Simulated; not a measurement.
# SrSn4, PBE: a self-consistent calculation at fixed positions

Program: an electronic-structure code (development build), plane waves with its own PAW datasets. The cell is a known structure type with other elements put in, at an estimated volume. It was generated, and needn't be a real material.

## Input

Lengths are in Å, energies in eV and positions fractional. Keys for the starting density, mixing and convergence are left out.

```yaml
crystal:
  lattice:
    - [0.0, 4.931542, 0.0]
    - [4.931542, 0.0, 0.0]
    - [2.465771, 2.465771, -5.949032]
  atoms:
    - { symbol: Sr, position: [0.0, 0.0, 0.0] }
    - { symbol: Sn, position: [0.75, 0.25, 0.5] }
    - { symbol: Sn, position: [0.25, 0.75, 0.5] }
    - { symbol: Sn, position: [0.38299, 0.38299, 0.23402] }
    - { symbol: Sn, position: [0.61701, 0.61701, 0.76598] }
kpoints:
  mp_grid: { grid: [4, 4, 3], shift: [0.0, 0.0, 0.0] }
magnetization:
  spin_polarized: false
scf:
  occupations: { method: fermi_dirac }
  lower_state_search: "off"
hamiltonian:
  pseudopotentials: { kind: paw }
  xc: pbe
basis:
  ecutwfc: 420
```

## Result

- Free energy: -27641.5982 eV per cell, -5528.3196 eV per atom (its zero depends on the PAW datasets)
- Energy extrapolated to zero smearing: -27641.5756 eV per cell
- Valence electrons: 66
- k-points at the start of the run: 17
- Spin: not polarised

Electrons near each atom are the smooth valence density's integral over a sphere (radii in Å: Sr 1.40, Sn 1.40). The spheres may overlap, only waves up to 11 Å⁻¹ are summed, and the values aren't ionic charges.

| Atom | Electrons |
|---|---|
| Sr 1 | 7.97 |
| Sn 2 | 12.29 |
| Sn 3 | 12.29 |
| Sn 4 | 12.36 |
| Sn 5 | 12.36 |

Long-wave Fourier components of the smooth valence density, as the integral over the cell of the density times exp(-iG·r), in electrons:

| h k l | d, Å | Re | Im |
|---|---|---|---|
| 0 0 1 | 5.949 | -13.7 | 0.00 |
| 0 1 0 | 4.556 | -9.32 | 0.00 |
| 0 1 1 | 4.556 | -9.34 | 0.00 |
| 1 0 0 | 4.556 | -9.32 | 0.00 |
| 1 0 1 | 4.556 | -9.34 | 0.00 |
| 1 1 1 | 3.487 | 5.31 | 0.00 |
| 1 -1 0 | 3.487 | 5.31 | 0.00 |
| 0 1 2 | 3.091 | 14.6 | 0.00 |
| 0 1 -1 | 3.091 | 14.7 | 0.00 |
| 1 0 2 | 3.091 | 14.6 | 0.00 |
| 1 0 -1 | 3.091 | 14.7 | 0.00 |
| 1 1 0 | 3.008 | 22.6 | 0.00 |
| 1 1 2 | 3.008 | 22.5 | 0.00 |
| 1 -1 1 | 3.008 | 22.5 | 0.00 |

This state isn't known to be the ground state.
